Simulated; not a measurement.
# AgCe, HSE06: a self-consistent calculation at fixed positions

Program: an electronic-structure code (development build), plane waves with its own PAW datasets. The cell matches entry 9008797 of the Crystallography Open Database, at 0.976 times its volume per atom.

## Input

Lengths are in Å, energies in eV and positions fractional. Keys for the starting density, mixing and convergence are left out.

```yaml
crystal:
  lattice:
    - [3.70099135, 0.0, 0.0]
    - [0.0, 3.70099135, 0.0]
    - [0.0, 0.0, 3.70099135]
  atoms:
    - { symbol: Ag, position: [0.0, 0.0, 0.0] }
    - { symbol: Ce, position: [0.5, 0.5, 0.5], spin: 1.0 }
kpoints:
  mp_grid: { grid: [5, 5, 5], shift: [0, 0, 0] }
magnetization:
  spin_polarized: true
scf:
  occupations: { method: fermi_dirac, width: 0.0313 }
hamiltonian:
  pseudopotentials: { kind: paw }
  xc: hse06
basis:
  ecutwfc: 420
```

## Result

- Free energy: -14173.2340 eV per cell, -7086.6170 eV per atom (its zero depends on the PAW datasets)
- Energy extrapolated to zero smearing: -14173.2324 eV per cell
- Valence electrons: 31
- k-points at the start of the run: 10
- Spin: collinear
- Total spin moment of the cell: about 1.1 μB

Electrons near each atom are the smooth valence density's integral over a sphere (radii in Å: Ag 1.40, Ce 1.40). The spheres may overlap, only waves up to 11 Å⁻¹ are summed, and the values aren't ionic charges. The spin moments are the program's own, from other spheres that don't overlap.

| Atom | Electrons | Spin moment, μB |
|---|---|---|
| Ag 1 | 18.19 | 0.01 |
| Ce 2 | 9.28 | 1.04 |

Long-wave Fourier components of the smooth valence density, as its integral over the cell times exp(-iG·r), in electrons:

| h k l | d, Å | Re | Im |
|---|---|---|---|
| 0 0 1 | 3.701 | 8.34 | 0.00 |
| 0 1 0 | 3.701 | 8.34 | 0.00 |
| 1 0 0 | 3.701 | 8.34 | 0.00 |
| 0 1 1 | 2.617 | 14.8 | 0.00 |
| 0 1 -1 | 2.617 | 14.8 | 0.00 |
| 1 0 1 | 2.617 | 14.8 | 0.00 |
| 1 0 -1 | 2.617 | 14.8 | 0.00 |
| 1 1 0 | 2.617 | 14.8 | 0.00 |
| 1 -1 0 | 2.617 | 14.8 | 0.00 |
| 1 1 1 | 2.137 | 6.91 | 0.00 |
| 1 1 -1 | 2.137 | 6.91 | 0.00 |
| 1 -1 1 | 2.137 | 6.88 | 0.00 |
| 1 -1 -1 | 2.137 | 6.91 | 0.00 |
| 0 0 2 | 1.851 | 8.44 | 0.00 |

A later search on this cell and these settings reached a lower state, so the state above isn't the ground state. A hybrid can settle in a wrong state on a partly filled d or f shell, so these values are doubtful.
